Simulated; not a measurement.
# Ni2S2Tl, r2SCAN: a self-consistent calculation at fixed positions

Program: an electronic-structure code (development build), plane waves with its own PAW datasets. The cell matches entry 1538745 of the Crystallography Open Database, at 1.010 times its volume per atom.

## Input

Lengths are in Å, energies in eV and positions fractional. Keys for the starting density, mixing and convergence are left out.

```yaml
crystal:
  lattice:
    - [0.0, 3.804447, 0.0]
    - [3.804447, 0.0, 0.0]
    - [1.902223, 1.902223, -6.405958]
  atoms:
    - { symbol: Ni, position: [0.75, 0.25, 0.5] }
    - { symbol: Ni, position: [0.25, 0.75, 0.5] }
    - { symbol: S, position: [0.36, 0.36, 0.28] }
    - { symbol: S, position: [0.64, 0.64, 0.72] }
    - { symbol: Tl, position: [0.0, 0.0, 0.0] }
kpoints:
  mp_grid: { grid: [5, 5, 3], shift: [0.0, 0.0, 0.0] }
magnetization:
  spin_polarized: false
scf:
  occupations: { method: tetrahedron }
  lower_state_search: "off"
hamiltonian:
  pseudopotentials: { kind: paw }
  xc: r2scan
basis:
  ecutwfc: 500
```

## Result

- Free energy: -24962.2118 eV per cell, -4992.4424 eV per atom (its zero depends on the PAW datasets)
- Valence electrons: 61
- k-points at the start of the run: 24
- Spin: not polarised

Electrons near each atom are the smooth valence density's integral over a sphere (radii in Å: Ni 1.38, S 1.32, Tl 1.40). The spheres may overlap, only waves up to 11 Å⁻¹ are summed, and the values aren't ionic charges.

| Atom | Electrons |
|---|---|
| Ni 1 | 17.67 |
| Ni 2 | 17.67 |
| S 3 | 5.36 |
| S 4 | 5.36 |
| Tl 5 | 11.21 |

Long-wave Fourier components of the smooth valence density, as its integral over the cell times exp(-iG·r), in electrons:

| h k l | d, Å | Re | Im |
|---|---|---|---|
| 0 0 1 | 6.406 | -24.4 | 0.00 |
| 0 1 0 | 3.647 | 3.89 | 0.00 |
| 0 1 1 | 3.647 | 3.89 | 0.00 |
| 1 0 0 | 3.647 | 3.89 | 0.00 |
| 1 0 1 | 3.647 | 3.89 | 0.00 |
| 0 0 2 | 3.203 | 30.1 | 0.00 |
| 0 1 2 | 2.841 | 10.6 | 0.00 |
| 0 1 -1 | 2.841 | 10.6 | 0.00 |
| 1 0 2 | 2.841 | 10.6 | 0.00 |
| 1 0 -1 | 2.841 | 10.6 | 0.00 |
| 1 -1 0 | 2.690 | -15.4 | 0.00 |
| 1 1 1 | 2.690 | -15.4 | 0.00 |
| 1 1 0 | 2.480 | 29.4 | 0.00 |
| 1 1 2 | 2.480 | 29.4 | 0.00 |

This state isn't known to be the ground state.
